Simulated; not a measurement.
# F12Ag2Pd2, PBE: a self-consistent calculation at fixed positions

Program: an electronic-structure code (development build), plane waves with its own PAW datasets. The cell is strained, with displaced atoms. It was generated, and needn't be a real material.

## Input

Lengths are in Å, energies in eV and positions fractional. Keys for the starting density, mixing and convergence are left out.

```yaml
crystal:
  lattice:
    - [2.356201, 4.257278, 0.002848]
    - [-4.907803, 0.000151, -0.001023]
    - [-2.212188, -1.240859, 9.40686]
  atoms:
    - { symbol: F, position: [0.351189, 0.935198, 0.127816] }
    - { symbol: F, position: [0.641406, 0.049061, 0.864492] }
    - { symbol: F, position: [0.03755, 0.486447, 0.3667] }
    - { symbol: F, position: [0.966941, 0.513545, 0.641526] }
    - { symbol: Ag, position: [0.497137, 0.503431, 0.490287] }
    - { symbol: F, position: [0.75643, 0.877307, 0.365957] }
    - { symbol: F, position: [0.232527, 0.116772, 0.635325] }
    - { symbol: Ag, position: [0.010398, 0.995434, 0.000902] }
    - { symbol: F, position: [0.441783, 0.193501, 0.364158] }
    - { symbol: F, position: [0.575288, 0.815365, 0.628233] }
    - { symbol: F, position: [0.968902, 0.249178, 0.132009] }
    - { symbol: F, position: [0.020234, 0.727678, 0.872735] }
    - { symbol: F, position: [0.650935, 0.549218, 0.1411] }
    - { symbol: F, position: [0.356549, 0.466346, 0.862793] }
    - { symbol: Pd, position: [0.702758, 0.205738, 0.250182] }
    - { symbol: Pd, position: [0.304967, 0.790183, 0.747024] }
kpoints:
  mp_grid: { grid: [4, 4, 2], shift: [0.5, 0.0, 0.0] }
magnetization:
  spin_polarized: false
scf:
  occupations: { method: fermi_dirac }
  lower_state_search: "off"
hamiltonian:
  pseudopotentials: { kind: paw }
  xc: pbe
basis:
  ecutwfc: 420
```

## Result

- Free energy: -38811.6134 eV per cell, -2425.7258 eV per atom (its zero depends on the PAW datasets)
- Energy extrapolated to zero smearing: -38811.4683 eV per cell
- Valence electrons: 158
- k-points at the start of the run: 16
- Spin: not polarised

Electrons near each atom are the smooth valence density's integral over a sphere (radii in Å: F 0.96, Ag 1.40, Pd 1.40). The spheres may overlap, only waves up to 11 Å⁻¹ are summed, and the values aren't ionic charges.

| Atom | Electrons |
|---|---|
| F 1 | 6.74 |
| F 2 | 6.74 |
| F 3 | 6.70 |
| F 4 | 6.73 |
| Ag 5 | 18.14 |
| F 6 | 6.78 |
| F 7 | 6.73 |
| Ag 8 | 18.19 |
| F 9 | 6.76 |
| F 10 | 6.71 |
| F 11 | 6.76 |
| F 12 | 6.71 |
| F 13 | 6.70 |
| F 14 | 6.73 |
| Pd 15 | 18.68 |
| Pd 16 | 18.74 |

Long-wave Fourier components of the smooth valence density, as its integral over the cell times exp(-iG·r), in electrons:

| h k l | d, Å | Re | Im |
|---|---|---|---|
| 0 0 1 | 9.408 | -0.07 | -1.16 |
| 0 0 2 | 4.704 | -6.46 | 1.29 |
| 0 1 0 | 4.252 | 7.18 | 1.96 |
| 1 0 0 | 4.221 | -9.79 | -0.14 |
| 1 -1 -1 | 4.144 | 2.23 | -0.88 |
| 0 1 1 | 4.096 | -4.43 | 0.81 |
| 1 -1 0 | 4.065 | -3.34 | 1.11 |
| 1 0 -1 | 4.053 | -3.82 | -1.50 |
| 0 1 -1 | 3.685 | 57.4 | 0.28 |
| 1 0 1 | 3.676 | 55.3 | -0.21 |
| 1 -1 -2 | 3.568 | 54.5 | -2.57 |
| 1 -1 1 | 3.422 | -4.23 | -3.35 |
| 0 1 2 | 3.401 | -5.14 | -1.85 |
| 1 0 -2 | 3.367 | 10.8 | 0.63 |

This state isn't known to be the ground state.
